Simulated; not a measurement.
# Cs2H6B6, a composed functional: a self-consistent calculation at fixed positions

Program: an electronic-structure code (development build), plane waves with its own PAW datasets. The cell is strained, with displaced atoms. It was generated, and needn't be a real material.

## Input

Lengths are in Å, energies in eV and positions fractional. Keys for the starting density, mixing and convergence are left out.

```yaml
crystal:
  lattice:
    - [0.179677, 4.721152, 4.783561]
    - [4.920904, 0.021634, 4.941604]
    - [4.950849, 4.90914, -0.008312]
  atoms:
    - { symbol: Cs, position: [0.240462, 0.247484, 0.24288] }
    - { symbol: Cs, position: [0.73354, 0.765409, 0.756066] }
    - { symbol: H, position: [0.753562, 0.242982, 0.235893] }
    - { symbol: H, position: [0.245868, 0.747379, 0.262213] }
    - { symbol: H, position: [0.236697, 0.765243, 0.771423] }
    - { symbol: H, position: [0.759112, 0.25119, 0.755389] }
    - { symbol: H, position: [0.225863, 0.247741, 0.768687] }
    - { symbol: H, position: [0.76941, 0.742893, 0.230552] }
    - { symbol: B, position: [0.911205, 0.092651, 0.130039] }
    - { symbol: B, position: [0.121793, 0.893799, 0.139063] }
    - { symbol: B, position: [0.130941, 0.870292, 0.887799] }
    - { symbol: B, position: [0.865033, 0.134663, 0.858804] }
    - { symbol: B, position: [0.161942, 0.123685, 0.855229] }
    - { symbol: B, position: [0.870636, 0.870853, 0.101685] }
kpoints:
  mp_grid: { grid: [4, 3, 3], shift: [0.0, 0.5, 0.0] }
magnetization:
  spin_polarized: false
scf:
  occupations: { method: fermi_dirac }
  lower_state_search: "off"
hamiltonian:
  pseudopotentials: { kind: paw }
  xc: { exchange: r2scan, correlation: pbe }
basis:
  ecutwfc: 500
```

## Result

- Free energy: -12407.5442 eV per cell, -886.2532 eV per atom (its zero depends on the PAW datasets)
- Energy extrapolated to zero smearing: -12407.5442 eV per cell
- Valence electrons: 42
- k-points at the start of the run: 19
- Spin: not polarised

Electrons near each atom are the smooth valence density's integral over a sphere (radii in Å: Cs 1.40, H 0.66, B 1.15). The spheres may overlap, only waves up to 11 Å⁻¹ are summed, and the values aren't ionic charges.

| Atom | Electrons |
|---|---|
| Cs 1 | 6.69 |
| Cs 2 | 6.70 |
| H 3 | 0.76 |
| H 4 | 0.79 |
| H 5 | 0.90 |
| H 6 | 0.95 |
| H 7 | 1.02 |
| H 8 | 0.84 |
| B 9 | 3.80 |
| B 10 | 3.82 |
| B 11 | 3.77 |
| B 12 | 3.48 |
| B 13 | 3.61 |
| B 14 | 3.57 |

Long-wave Fourier components of the smooth valence density, as its integral over the cell times exp(-iG·r), in electrons:

| h k l | d, Å | Re | Im |
|---|---|---|---|
| 0 0 1 | 5.674 | 11.2 | 0.28 |
| 1 1 1 | 5.659 | 8.83 | -0.31 |
| 0 1 0 | 5.624 | 11.6 | 0.13 |
| 1 0 0 | 5.385 | 10.1 | -0.67 |
| 1 1 0 | 4.863 | -0.90 | -0.80 |
| 0 1 1 | 4.841 | 0.02 | 0.82 |
| 1 0 1 | 4.799 | -0.87 | -1.50 |
| 1 2 1 | 3.487 | 9.29 | -0.64 |
| 1 1 2 | 3.486 | 8.80 | 1.43 |
| 0 1 -1 | 3.478 | 9.37 | 0.20 |
| 1 0 -1 | 3.377 | 9.13 | 0.77 |
| 2 1 1 | 3.357 | 7.56 | 0.26 |
| 1 -1 0 | 3.335 | 9.37 | 0.26 |
| 1 2 2 | 2.971 | 1.48 | 0.16 |

This state isn't known to be the ground state.
